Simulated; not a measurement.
# ZnSe, r2SCAN: a self-consistent calculation at fixed positions

Program: an electronic-structure code (development build), plane waves with its own PAW datasets. The cell is a crystal's, with a point defect. It was generated, and needn't be a real material.

## Input

Lengths are in Å, energies in eV and positions fractional. Keys for the starting density, mixing and convergence are left out.

```yaml
crystal:
  lattice:
    - [-0.038547, 2.907993, 2.832524]
    - [2.918137, -0.011427, 2.805404]
    - [2.948929, 2.911665, -0.042219]
  atoms:
    - { symbol: Zn, position: [0.952355, 0.980412, 0.076748] }
    - { symbol: Se, position: [0.507947, 0.513483, 0.479606] }
kpoints:
  mp_grid: { grid: [5, 5, 5], shift: [0.5, 0.0, 0.5] }
magnetization:
  spin_polarized: false
scf:
  occupations: { method: cold, width: 0.0553 }
  lower_state_search: "off"
hamiltonian:
  pseudopotentials: { kind: paw }
  xc: r2scan
basis:
  ecutwfc: 500
```

## Result

- Free energy: -8804.4478 eV per cell, -4402.2239 eV per atom (its zero depends on the PAW datasets)
- Energy extrapolated to zero smearing: -8804.4480 eV per cell
- Valence electrons: 28
- k-points at the start of the run: 63
- Spin: not polarised

Electrons near each atom are the smooth valence density's integral over a sphere (radii in Å: Zn 1.40, Se 1.40). The spheres may overlap, only waves up to 11 Å⁻¹ are summed, and the values aren't ionic charges.

| Atom | Electrons |
|---|---|
| Zn 1 | 10.79 |
| Se 2 | 14.94 |

Long-wave Fourier components of the smooth valence density, as its integral over the cell times exp(-iG·r), in electrons:

| h k l | d, Å | Re | Im |
|---|---|---|---|
| 0 0 1 | 3.380 | -3.76 | -5.68 |
| 1 0 0 | 3.374 | -3.24 | 3.24 |
| 0 1 0 | 3.332 | -2.85 | 2.09 |
| 1 1 1 | 3.315 | -2.83 | -0.45 |
| 0 1 1 | 2.952 | 18.5 | -2.47 |
| 1 0 1 | 2.916 | 18.7 | -0.68 |
| 1 1 0 | 2.839 | 17.8 | 1.96 |
| 1 -1 0 | 2.077 | 14.6 | 1.45 |
| 1 1 2 | 2.072 | 13.6 | -2.48 |
| 1 0 -1 | 2.071 | 12.6 | 3.29 |
| 0 1 -1 | 2.040 | 13.1 | 2.10 |
| 2 1 1 | 2.029 | 14.2 | 1.12 |
| 1 2 1 | 2.022 | 14.3 | -0.29 |
| 1 -1 -1 | 1.784 | -2.17 | 4.23 |

This state isn't known to be the ground state.
